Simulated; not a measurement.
# GdCe, PBE: a self-consistent calculation at fixed positions

Program: an electronic-structure code (development build), plane waves with its own PAW datasets. The cell is disordered. It was generated, and needn't be a real material.

## Input

Lengths are in Å, energies in eV and positions fractional. Keys for the starting density, mixing and convergence are left out.

```yaml
crystal:
  lattice:
    - [4.559867, -0.851569, -0.553167]
    - [-0.396877, 4.271823, 0.273919]
    - [0.419544, -0.475476, 3.263129]
  atoms:
    - { symbol: Gd, position: [0.465112, 0.474351, 0.332108] }
    - { symbol: Ce, position: [0.047468, 0.845352, 0.845742] }
kpoints:
  mp_grid: { grid: [4, 5, 5], shift: [0.0, 0.0, 0.0] }
magnetization:
  spin_polarized: false
scf:
  occupations: { method: fermi_dirac }
  lower_state_search: "off"
hamiltonian:
  pseudopotentials: { kind: paw }
  xc: pbe
basis:
  ecutwfc: 420
```

## Result

- Free energy: -15900.1621 eV per cell, -7950.0811 eV per atom (its zero depends on the PAW datasets)
- Energy extrapolated to zero smearing: -15899.7371 eV per cell
- Valence electrons: 30
- k-points at the start of the run: 51
- Spin: not polarised

Electrons near each atom are the smooth valence density's integral over a sphere (radii in Å: Gd 1.40, Ce 1.40). The spheres may overlap, only waves up to 11 Å⁻¹ are summed, and the values aren't ionic charges.

| Atom | Electrons |
|---|---|
| Gd 1 | 16.03 |
| Ce 2 | 9.51 |

Long-wave Fourier components of the smooth valence density, as its integral over the cell times exp(-iG·r), in electrons:

| h k l | d, Å | Re | Im |
|---|---|---|---|
| 1 0 0 | 4.486 | -6.16 | -5.19 |
| 0 1 0 | 4.113 | -9.01 | 3.63 |
| 1 -1 0 | 3.563 | 13.7 | -4.91 |
| 0 0 1 | 3.310 | -2.62 | -5.53 |
| 0 1 -1 | 2.694 | 9.62 | -7.39 |
| 1 1 0 | 2.684 | 11.7 | 5.81 |
| 1 0 1 | 2.674 | 5.57 | 11.2 |
| 1 0 -1 | 2.654 | 7.34 | -10.3 |
| 1 -1 1 | 2.529 | -0.88 | -8.94 |
| 0 1 1 | 2.478 | 1.92 | 11.0 |
| 1 -1 -1 | 2.333 | -6.02 | 4.79 |
| 2 -1 0 | 2.248 | -7.54 | -4.54 |
| 2 0 0 | 2.243 | 8.96 | 1.98 |
| 1 1 -1 | 2.139 | -3.81 | 3.97 |

This state isn't known to be the ground state.
